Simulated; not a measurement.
# CoZrGe3, a composed functional: a self-consistent calculation at fixed positions

Program: an electronic-structure code (development build), plane waves with its own PAW datasets. The cell is a known structure type with other elements put in, then strained and with its atoms displaced. It was generated, and needn't be a real material.

## Input

Lengths are in Å, energies in eV and positions fractional. Keys for the starting density, mixing and convergence are left out.

```yaml
crystal:
  lattice:
    - [-0.017136, 4.193263, -0.007422]
    - [4.187331, -0.017136, -0.008055]
    - [2.094263, 2.096509, -4.782779]
  atoms:
    - { symbol: Co, position: [0.019439, 0.010311, 0.003363] }
    - { symbol: Zr, position: [0.346852, 0.317912, 0.330486] }
    - { symbol: Ge, position: [0.755192, 0.78443, 0.441365] }
    - { symbol: Ge, position: [0.599846, 0.090493, 0.819034] }
    - { symbol: Ge, position: [0.113832, 0.596976, 0.817325] }
kpoints:
  mp_grid: { grid: [3, 3, 3], shift: [0, 0, 0] }
magnetization:
  spin_polarized: false
scf:
  occupations: { method: fermi_dirac }
hamiltonian:
  pseudopotentials: { kind: paw }
  xc:
    exchange: pbe
    correlation: pbe
    exx: [{ coeff: 0.274, omega: 0.631 }, { coeff: 0.064 }]
basis:
  ecutwfc: 420
```

## Result

The hybrid ran on the mesh above. Its free energy and density were then corrected to a 5×5×4 mesh, by adding the change that a PBE run showed between the two meshes.

- Free energy: -22198.3222 eV per cell, -4439.6644 eV per atom (its zero depends on the PAW datasets)
- Valence electrons: 71
- k-points at the start of the run: 14
- Spin: not polarised

Electrons near each atom are the smooth valence density's integral over a sphere (radii in Å: Co 1.39, Zr 1.40, Ge 1.40). The spheres may overlap, only waves up to 11 Å⁻¹ are summed, and the values aren't ionic charges.

| Atom | Electrons |
|---|---|
| Co 1 | 17.57 |
| Zr 2 | 9.80 |
| Ge 3 | 13.37 |
| Ge 4 | 13.18 |
| Ge 5 | 13.21 |

Long-wave Fourier components of the smooth valence density, as its integral over the cell times exp(-iG·r), in electrons:

| h k l | d, Å | Re | Im |
|---|---|---|---|
| 0 0 1 | 4.775 | 9.58 | 9.30 |
| 1 0 1 | 3.844 | 14.8 | -6.42 |
| 0 1 1 | 3.840 | 11.1 | -5.79 |
| 1 0 0 | 3.834 | 9.56 | 2.35 |
| 0 1 0 | 3.829 | 13.7 | 3.35 |
| 1 -1 0 | 2.975 | 8.63 | 1.54 |
| 1 1 1 | 2.951 | 8.59 | 0.95 |
| 1 0 2 | 2.540 | 10.9 | 4.53 |
| 0 1 2 | 2.539 | 11.6 | 6.93 |
| 1 0 -1 | 2.531 | 11.8 | -9.46 |
| 0 1 -1 | 2.529 | 11.7 | -7.45 |
| 1 -1 -1 | 2.525 | -4.39 | 21.9 |
| 1 -1 1 | 2.525 | -7.36 | -24.1 |
| 1 1 2 | 2.516 | -7.57 | -25.5 |

This state isn't known to be the ground state.
